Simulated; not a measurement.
# Cs2Te2Cu2Se6, PBE: a self-consistent calculation at fixed positions

Program: an electronic-structure code (development build), plane waves with its own PAW datasets. The cell is a known structure type with other elements put in, then strained and with its atoms displaced. It was generated, and needn't be a real material.

## Input

Lengths are in Å, energies in eV and positions fractional. Keys for the starting density, mixing and convergence are left out.

```yaml
crystal:
  lattice:
    - [4.026544, -0.02561, -0.059791]
    - [2.062046, -7.973936, -0.186436]
    - [0.154643, -0.212585, -10.619734]
  atoms:
    - { symbol: Cs, position: [0.75767, 0.555384, 0.747286] }
    - { symbol: Cs, position: [0.232669, 0.458485, 0.251148] }
    - { symbol: Te, position: [0.008959, 0.006656, 0.016994] }
    - { symbol: Te, position: [0.991173, 0.001126, 0.503651] }
    - { symbol: Cu, position: [0.485627, 0.057733, 0.762723] }
    - { symbol: Cu, position: [0.532952, 0.914712, 0.267078] }
    - { symbol: Se, position: [0.408761, 0.236536, 0.955293] }
    - { symbol: Se, position: [0.635533, 0.770544, 0.437559] }
    - { symbol: Se, position: [0.635596, 0.753691, 0.047342] }
    - { symbol: Se, position: [0.408278, 0.245107, 0.54788] }
    - { symbol: Se, position: [0.059335, 0.88301, 0.761626] }
    - { symbol: Se, position: [0.988707, 0.140973, 0.252095] }
kpoints:
  mp_grid: { grid: [5, 3, 2], shift: [0.0, 0.5, 0.0] }
magnetization:
  spin_polarized: false
scf:
  occupations: { method: fermi_dirac }
  lower_state_search: "off"
hamiltonian:
  pseudopotentials: { kind: paw }
  xc: pbe
basis:
  ecutwfc: 420
```

## Result

- Free energy: -71369.7178 eV per cell, -5947.4765 eV per atom (its zero depends on the PAW datasets)
- Energy extrapolated to zero smearing: -71369.6807 eV per cell
- Valence electrons: 184
- k-points at the start of the run: 16
- Spin: not polarised

Electrons near each atom are the smooth valence density's integral over a sphere (radii in Å: Cs 1.40, Te 1.40, Cu 1.40, Se 1.40). The spheres may overlap, only waves up to 11 Å⁻¹ are summed, and the values aren't ionic charges.

| Atom | Electrons |
|---|---|
| Cs 1 | 6.70 |
| Cs 2 | 6.73 |
| Te 3 | 13.82 |
| Te 4 | 13.83 |
| Cu 5 | 18.47 |
| Cu 6 | 18.68 |
| Se 7 | 14.98 |
| Se 8 | 15.18 |
| Se 9 | 14.93 |
| Se 10 | 14.93 |
| Se 11 | 15.06 |
| Se 12 | 15.02 |

Long-wave Fourier components of the smooth valence density, as its integral over the cell times exp(-iG·r), in electrons:

| h k l | d, Å | Re | Im |
|---|---|---|---|
| 0 0 1 | 10.610 | 0.73 | -2.84 |
| 0 1 0 | 7.956 | 72.1 | 1.11 |
| 0 1 1 | 6.489 | 8.03 | 1.12 |
| 0 1 -1 | 6.248 | -8.54 | -2.18 |
| 0 0 2 | 5.305 | -3.41 | 6.93 |
| 0 1 2 | 4.496 | -15.2 | 1.78 |
| 0 1 -2 | 4.336 | -7.01 | -9.38 |
| 0 2 0 | 3.978 | -1.61 | 2.80 |
| 1 1 0 | 3.913 | -26.4 | -0.80 |
| 1 0 0 | 3.891 | -22.2 | 3.39 |
| 0 2 1 | 3.774 | 6.31 | 2.16 |
| 1 1 1 | 3.717 | -24.4 | 2.53 |
| 0 2 -1 | 3.678 | -7.45 | -13.4 |
| 1 0 1 | 3.675 | 12.1 | -4.49 |

This state isn't known to be the ground state.
